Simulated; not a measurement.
# AuEu3O6, PBE: a self-consistent calculation at fixed positions

Program: an electronic-structure code (development build), plane waves with its own PAW datasets. The cell is strained, with displaced atoms. It was generated, and needn't be a real material.

## Input

Lengths are in Å, energies in eV and positions fractional. Keys for the starting density, mixing and convergence are left out.

```yaml
crystal:
  lattice:
    - [3.707637, 0.02216, -0.03851]
    - [-0.055601, 5.644414, 0.022047]
    - [-1.659191, -0.112798, 7.006851]
  atoms:
    - { symbol: Au, position: [0.021173, 0.02424, 0.005381] }
    - { symbol: Eu, position: [0.359374, 0.517092, 0.235693] }
    - { symbol: Eu, position: [0.601396, 0.533841, 0.769349] }
    - { symbol: O, position: [0.122687, 0.280105, 0.887932] }
    - { symbol: O, position: [0.840669, 0.680326, 0.125614] }
    - { symbol: O, position: [0.509139, 0.752103, 0.487172] }
    - { symbol: O, position: [0.536042, 0.238825, 0.54387] }
    - { symbol: O, position: [0.128215, 0.788124, 0.806677] }
    - { symbol: O, position: [0.837173, 0.231322, 0.21258] }
    - { symbol: Eu, position: [0.039058, 0.982337, 0.505029] }
kpoints:
  mp_grid: { grid: [5, 3, 3], shift: [0.5, 0.5, 0.0] }
magnetization:
  spin_polarized: true
scf:
  occupations: { method: fermi_dirac, width: 0.0197 }
hamiltonian:
  pseudopotentials: { kind: paw }
  xc: pbe
basis:
  ecutwfc: 420
```

## Result

- Free energy: -42859.1630 eV per cell, -4285.9163 eV per atom (its zero depends on the PAW datasets)
- Energy extrapolated to zero smearing: -42859.1531 eV per cell
- Valence electrons: 106
- k-points at the start of the run: 23
- Spin: collinear
- Total spin moment of the cell: about 18.0 μB

Electrons near each atom are the smooth valence density's integral over a sphere (radii in Å: Au 1.40, Eu 1.40, O 0.95). The spheres may overlap, only waves up to 11 Å⁻¹ are summed, and the values aren't ionic charges. The spin moments are the program's own, from other spheres that don't overlap.

| Atom | Electrons | Spin moment, μB |
|---|---|---|
| Au 1 | 18.30 | -0.01 |
| Eu 2 | 14.93 | 5.88 |
| Eu 3 | 14.82 | 6.05 |
| O 4 | 5.79 | -0.09 |
| O 5 | 5.66 | -0.10 |
| O 6 | 5.74 | -0.14 |
| O 7 | 5.62 | -0.22 |
| O 8 | 5.67 | -0.06 |
| O 9 | 5.58 | -0.10 |
| Eu 10 | 14.82 | 5.93 |

Long-wave Fourier components of the smooth valence density, as its integral over the cell times exp(-iG·r), in electrons:

| h k l | d, Å | Re | Im |
|---|---|---|---|
| 0 0 1 | 6.990 | 5.84 | 0.36 |
| 0 1 0 | 5.644 | 1.46 | 2.94 |
| 0 1 -1 | 4.415 | 0.05 | -5.14 |
| 0 1 1 | 4.368 | -5.39 | -1.54 |
| 1 0 0 | 3.599 | 10.1 | -3.56 |
| 1 0 -1 | 3.568 | 19.4 | 1.45 |
| 0 0 2 | 3.495 | 4.29 | -1.81 |
| 1 -1 0 | 3.043 | 32.8 | 0.05 |
| 1 1 0 | 3.026 | 34.3 | -6.71 |
| 1 -1 -1 | 3.017 | -7.87 | -1.09 |
| 1 1 -1 | 3.015 | -11.6 | -3.33 |
| 0 1 -2 | 2.986 | 38.2 | -2.51 |
| 0 1 2 | 2.957 | 38.1 | -3.66 |
| 1 0 1 | 2.926 | 13.1 | -1.87 |

This state isn't known to be the ground state.
